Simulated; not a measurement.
# Ir2Bi4O8, a composed functional: a self-consistent calculation at fixed positions

Program: an electronic-structure code (development build), plane waves with its own PAW datasets. The cell is a known structure type with other elements put in, at an estimated volume. It was generated, and needn't be a real material.

## Input

Lengths are in Å, energies in eV and positions fractional. Keys for the starting density, mixing and convergence are left out.

```yaml
crystal:
  lattice:
    - [0.0, 0.0, 5.83173212]
    - [4.25566981, -4.25566981, 2.91586656]
    - [4.25566981, 4.25566981, -2.91586656]
  atoms:
    - { symbol: Ir, position: [0.1763, 0.0, 0.0] }
    - { symbol: Ir, position: [0.671, 0.0, 0.0] }
    - { symbol: Bi, position: [0.3316, 0.8367, 0.4999] }
    - { symbol: Bi, position: [0.1683, 0.5001, 0.8367] }
    - { symbol: Bi, position: [0.6684, 0.1633, 0.5001] }
    - { symbol: Bi, position: [0.8317, 0.4999, 0.1633] }
    - { symbol: O, position: [0.857, 0.895, 0.301] }
    - { symbol: O, position: [0.752, 0.699, 0.895] }
    - { symbol: O, position: [0.451, 0.105, 0.699] }
    - { symbol: O, position: [0.556, 0.301, 0.105] }
    - { symbol: O, position: [0.262, 0.101, 0.303] }
    - { symbol: O, position: [0.363, 0.697, 0.101] }
    - { symbol: O, position: [0.06, 0.899, 0.697] }
    - { symbol: O, position: [0.959, 0.303, 0.899] }
kpoints:
  mp_grid: { grid: [4, 3, 3], shift: [0.0, 0.0, 0.0] }
magnetization:
  spin_polarized: false
scf:
  occupations: { method: fermi_dirac }
  lower_state_search: "off"
hamiltonian:
  pseudopotentials: { kind: paw }
  xc: { exchange: { slater: 0.12, rpbe: 0.88 }, correlation: vwn5 }
basis:
  ecutwfc: 420
```

## Result

- Free energy: -78415.6449 eV per cell, -5601.1175 eV per atom (its zero depends on the PAW datasets)
- Energy extrapolated to zero smearing: -78415.5266 eV per cell
- Valence electrons: 142
- k-points at the start of the run: 19
- Spin: not polarised

Electrons near each atom are the smooth valence density's integral over a sphere (radii in Å: Ir 1.40, Bi 1.40, O 0.95). The spheres may overlap, only waves up to 11 Å⁻¹ are summed, and the values aren't ionic charges.

| Atom | Electrons |
|---|---|
| Ir 1 | 16.76 |
| Ir 2 | 16.78 |
| Bi 3 | 12.75 |
| Bi 4 | 12.75 |
| Bi 5 | 12.75 |
| Bi 6 | 12.75 |
| O 7 | 5.77 |
| O 8 | 5.77 |
| O 9 | 5.77 |
| O 10 | 5.77 |
| O 11 | 5.77 |
| O 12 | 5.77 |
| O 13 | 5.77 |
| O 14 | 5.77 |

Long-wave Fourier components of the smooth valence density, as its integral over the cell times exp(-iG·r), in electrons:

| h k l | d, Å | Re | Im |
|---|---|---|---|
| 0 0 1 | 6.018 | 28.2 | 0.00 |
| 0 1 0 | 6.018 | 28.2 | 0.00 |
| 1 1 -1 | 4.811 | -0.86 | -0.45 |
| 1 0 0 | 4.811 | -0.86 | -0.45 |
| 1 0 -1 | 4.811 | -0.86 | -0.45 |
| 1 1 0 | 4.811 | -0.86 | -0.45 |
| 0 1 1 | 4.256 | -6.66 | 0.00 |
| 0 1 -1 | 4.256 | -6.66 | 0.00 |
| 1 0 -2 | 3.188 | -19.0 | -9.22 |
| 1 2 0 | 3.188 | 18.8 | 9.06 |
| 1 0 1 | 3.188 | 18.8 | 9.06 |
| 1 1 1 | 3.188 | -19.0 | -9.22 |
| 1 1 -2 | 3.188 | 18.8 | 9.06 |
| 1 2 -1 | 3.188 | -19.0 | -9.22 |

This state isn't known to be the ground state.
